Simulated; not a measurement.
# Te2OsSc6, r2SCAN: a self-consistent calculation at fixed positions

Program: an electronic-structure code (development build), plane waves with its own PAW datasets. The cell matches entry 4344168 of the Crystallography Open Database, at 1.004 times its volume per atom.

## Input

Lengths are in Å, energies in eV and positions fractional. Keys for the starting density, mixing and convergence are left out.

```yaml
crystal:
  lattice:
    - [7.637118, 0.0, 0.0]
    - [-3.818559, 6.613943, 0.0]
    - [0.0, 0.0, 3.869126]
  atoms:
    - { symbol: Te, position: [0.3333, 0.6667, 0.0] }
    - { symbol: Te, position: [0.6667, 0.3333, 0.0] }
    - { symbol: Os, position: [0.0, 0.0, 0.5] }
    - { symbol: Sc, position: [0.6126, 0.0, 0.5] }
    - { symbol: Sc, position: [0.3874, 0.3874, 0.5] }
    - { symbol: Sc, position: [0.0, 0.6126, 0.5] }
    - { symbol: Sc, position: [0.2386, 0.0, 0.0] }
    - { symbol: Sc, position: [0.7614, 0.7614, 0.0] }
    - { symbol: Sc, position: [0.0, 0.2386, 0.0] }
kpoints:
  mp_grid: { grid: [3, 3, 5], shift: [0.0, 0.0, 0.5] }
magnetization:
  spin_polarized: false
scf:
  occupations: { method: fermi_dirac }
  lower_state_search: "off"
hamiltonian:
  pseudopotentials: { kind: paw }
  xc: r2scan
basis:
  ecutwfc: 500
```

## Result

- Free energy: -38238.1067 eV per cell, -4248.6785 eV per atom (its zero depends on the PAW datasets)
- Energy extrapolated to zero smearing: -38237.9832 eV per cell
- Valence electrons: 114
- k-points at the start of the run: 12
- Spin: not polarised

Electrons near each atom are the smooth valence density's integral over a sphere (radii in Å: Te 1.40, Os 1.40, Sc 1.40). The spheres may overlap, only waves up to 11 Å⁻¹ are summed, and the values aren't ionic charges.

| Atom | Electrons |
|---|---|
| Te 1 | 14.32 |
| Te 2 | 14.32 |
| Os 3 | 15.03 |
| Sc 4 | 9.49 |
| Sc 5 | 9.48 |
| Sc 6 | 9.49 |
| Sc 7 | 9.69 |
| Sc 8 | 9.69 |
| Sc 9 | 9.69 |

Long-wave Fourier components of the smooth valence density, as its integral over the cell times exp(-iG·r), in electrons:

| h k l | d, Å | Re | Im |
|---|---|---|---|
| 1 0 0 | 6.614 | 6.25 | 0.00 |
| 0 1 0 | 6.614 | 6.25 | 0.00 |
| 1 -1 0 | 6.614 | 6.23 | 0.00 |
| 0 0 1 | 3.869 | 11.2 | 0.00 |
| 1 1 0 | 3.819 | 17.0 | 3.26 |
| 1 -2 0 | 3.819 | 17.0 | 3.26 |
| 2 -1 0 | 3.819 | 17.0 | -3.26 |
| 0 1 1 | 3.340 | -8.95 | 0.00 |
| 0 1 -1 | 3.340 | -8.95 | 0.00 |
| 1 0 1 | 3.340 | -8.95 | 0.00 |
| 1 0 -1 | 3.340 | -8.95 | 0.00 |
| 1 -1 1 | 3.340 | -8.95 | 0.00 |
| 1 -1 -1 | 3.340 | -8.95 | 0.00 |
| 2 0 0 | 3.307 | 1.92 | 0.00 |

This state isn't known to be the ground state.
